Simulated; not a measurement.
# Ru2Cl6, PBE +U: a self-consistent calculation at fixed positions

Program: an electronic-structure code (development build), plane waves with its own PAW datasets. The cell is a known structure type with other elements put in, then strained and with its atoms displaced. It was generated, and needn't be a real material.

## Input

Lengths are in Å, energies in eV and positions fractional. Keys for the starting density, mixing and convergence are left out.

```yaml
crystal:
  lattice:
    - [2.919264, -2.083169, -5.313853]
    - [0.030988, 3.544689, -5.273935]
    - [3.929256, 2.082991, 5.27291]
  atoms:
    - { symbol: Ru, position: [0.00871, 0.002975, 0.989927], spin: 2, spin_axis: [0.44363, -0.69422, -0.56679] }
    - { symbol: Ru, position: [0.501851, 0.501984, 0.496432], spin: 2, spin_axis: [0.8301, -0.31378, 0.46095] }
    - { symbol: Cl, position: [0.903419, 0.596399, 0.750673] }
    - { symbol: Cl, position: [0.249784, 0.895397, 0.746299] }
    - { symbol: Cl, position: [0.589095, 0.256896, 0.749294] }
    - { symbol: Cl, position: [0.104917, 0.399185, 0.258103] }
    - { symbol: Cl, position: [0.743749, 0.107914, 0.241178] }
    - { symbol: Cl, position: [0.404064, 0.73066, 0.23387] }
kpoints:
  mp_grid: { grid: [4, 4, 3], shift: [0.5, 0.5, 0.0] }
magnetization:
  noncollinear: true
  spin_orbit: false
scf:
  occupations: { method: fermi_dirac }
hamiltonian:
  pseudopotentials: { kind: paw }
  xc: pbe
  hubbard:
    sites: [{ species: Ru, l: d, u_eff: 1.45 }]
    projectors: all-electron-ortho-atomic
basis:
  ecutwfc: 420
```

## Result

- Free energy: -18234.6083 eV per cell, -2279.3260 eV per atom (its zero depends on the PAW datasets)
- Energy extrapolated to zero smearing: -18234.5974 eV per cell
- Valence electrons: 74
- k-points at the start of the run: 48
- Spin: spinor wavefunctions
- Total spin moment of the cell: about (0.0, 0.0, 0.0) μB

Electrons near each atom are the smooth valence density's integral over a sphere (radii in Å: Ru 1.40, Cl 1.28). The spheres may overlap, only waves up to 11 Å⁻¹ are summed, and the values aren't ionic charges. The spin moments are the program's own, under a smooth weight round each atom that overlaps its neighbours', so an atom can show some of a neighbour's spin and they needn't add up to the total.

| Atom | Electrons | Spin moment (x, y, z), μB |
|---|---|---|
| Ru 1 | 14.61 | -0.26, -0.28, -0.73 |
| Ru 2 | 14.64 | 0.27, 0.27, 0.72 |
| Cl 3 | 6.12 | 0.00, 0.00, 0.01 |
| Cl 4 | 6.15 | 0.00, 0.00, -0.01 |
| Cl 5 | 6.12 | 0.00, 0.00, 0.00 |
| Cl 6 | 6.13 | 0.00, -0.01, -0.01 |
| Cl 7 | 6.12 | 0.01, 0.01, 0.01 |
| Cl 8 | 6.14 | 0.00, 0.00, 0.01 |

Eigenvalues of the Hubbard occupation matrices (spin and orbital together):

- Ru 1 4d: 0.21 0.37 0.38 0.47 0.47 0.95 0.96 0.97 0.97 0.99
- Ru 2 4d: 0.22 0.38 0.39 0.47 0.47 0.94 0.95 0.97 0.97 0.99

Long-wave Fourier components of the smooth valence density, as the integral over the cell of the density times exp(-iG·r), in electrons:

| h k l | d, Å | Re | Im |
|---|---|---|---|
| 0 0 1 | 5.812 | 0.45 | 0.58 |
| 1 1 -1 | 5.288 | 0.32 | -0.84 |
| 1 0 0 | 5.247 | -0.56 | -0.98 |
| 0 1 0 | 5.229 | -1.23 | -0.34 |
| 1 0 -1 | 4.683 | 25.8 | -1.88 |
| 1 1 0 | 4.671 | 27.2 | -0.64 |
| 0 1 -1 | 4.620 | 27.2 | -1.37 |
| 1 1 -2 | 3.432 | 19.5 | -1.95 |
| 0 1 1 | 3.420 | 19.5 | 1.23 |
| 1 0 1 | 3.404 | 19.3 | 0.60 |
| 2 1 -1 | 3.205 | 8.17 | -2.48 |
| 1 2 -1 | 3.177 | 8.85 | -2.42 |
| 1 -1 0 | 3.163 | 9.27 | -0.34 |
| 1 0 -2 | 2.961 | 0.10 | -1.83 |

This state isn't known to be the ground state.
